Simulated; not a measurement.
# Cl6Cs2Pb2, r2SCAN: a self-consistent calculation at fixed positions

Program: an electronic-structure code (development build), plane waves with its own PAW datasets. The cell is disordered. It was generated, and needn't be a real material.

## Input

Lengths are in Å, energies in eV and positions fractional. Keys for the starting density, mixing and convergence are left out.

```yaml
crystal:
  lattice:
    - [7.97694, 0.809654, 0.577305]
    - [0.431202, 6.286419, 0.135638]
    - [0.401793, -0.664787, 7.177033]
  atoms:
    - { symbol: Cl, position: [0.7236, 0.694758, 0.613359] }
    - { symbol: Cl, position: [0.811227, 0.418864, 0.233072] }
    - { symbol: Cl, position: [0.136925, 0.858035, 0.35664] }
    - { symbol: Cl, position: [0.741301, 0.004254, 0.29081] }
    - { symbol: Cl, position: [0.52545, 0.687252, 0.2434] }
    - { symbol: Cl, position: [0.551691, 0.932767, 0.907576] }
    - { symbol: Cs, position: [0.381222, 0.463093, 0.830304] }
    - { symbol: Cs, position: [0.971365, 0.043719, 0.836974] }
    - { symbol: Pb, position: [0.05869, 0.455261, 0.484686] }
    - { symbol: Pb, position: [0.379436, 0.144465, 0.266589] }
kpoints:
  mp_grid: { grid: [3, 3, 3], shift: [0.0, 0.5, 0.0] }
magnetization:
  spin_polarized: false
scf:
  occupations: { method: gaussian, width: 0.0403 }
  lower_state_search: "off"
hamiltonian:
  pseudopotentials: { kind: paw }
  xc: r2scan
basis:
  ecutwfc: 500
```

## Result

- Free energy: -41723.3678 eV per cell, -4172.3368 eV per atom (its zero depends on the PAW datasets)
- Energy extrapolated to zero smearing: -41723.3678 eV per cell
- Valence electrons: 88
- k-points at the start of the run: 14
- Spin: not polarised

Electrons near each atom are the smooth valence density's integral over a sphere (radii in Å: Cl 1.28, Cs 1.40, Pb 1.40). The spheres may overlap, only waves up to 11 Å⁻¹ are summed, and the values aren't ionic charges.

| Atom | Electrons |
|---|---|
| Cl 1 | 6.15 |
| Cl 2 | 6.12 |
| Cl 3 | 6.17 |
| Cl 4 | 6.15 |
| Cl 5 | 6.16 |
| Cl 6 | 6.16 |
| Cs 7 | 6.67 |
| Cs 8 | 6.67 |
| Pb 9 | 11.81 |
| Pb 10 | 11.80 |

Long-wave Fourier components of the smooth valence density, as its integral over the cell times exp(-iG·r), in electrons:

| h k l | d, Å | Re | Im |
|---|---|---|---|
| 1 0 0 | 7.854 | -2.97 | 0.53 |
| 0 0 1 | 7.141 | -10.3 | -17.2 |
| 0 1 0 | 6.187 | 1.72 | -0.19 |
| 1 0 1 | 5.665 | -16.5 | 7.99 |
| 1 1 0 | 5.348 | -15.5 | -1.71 |
| 1 0 -1 | 4.970 | -12.4 | -2.77 |
| 0 1 -1 | 4.895 | 16.2 | 2.89 |
| 1 -1 0 | 4.485 | 0.83 | 4.98 |
| 0 1 1 | 4.484 | 5.60 | -7.21 |
| 1 1 1 | 4.307 | 6.11 | 5.95 |
| 1 1 -1 | 4.255 | 15.2 | -5.79 |
| 1 -1 1 | 4.060 | -6.35 | 13.0 |
| 2 0 0 | 3.927 | 6.90 | 1.59 |
| 2 0 1 | 3.648 | 6.92 | 15.3 |

This state isn't known to be the ground state.
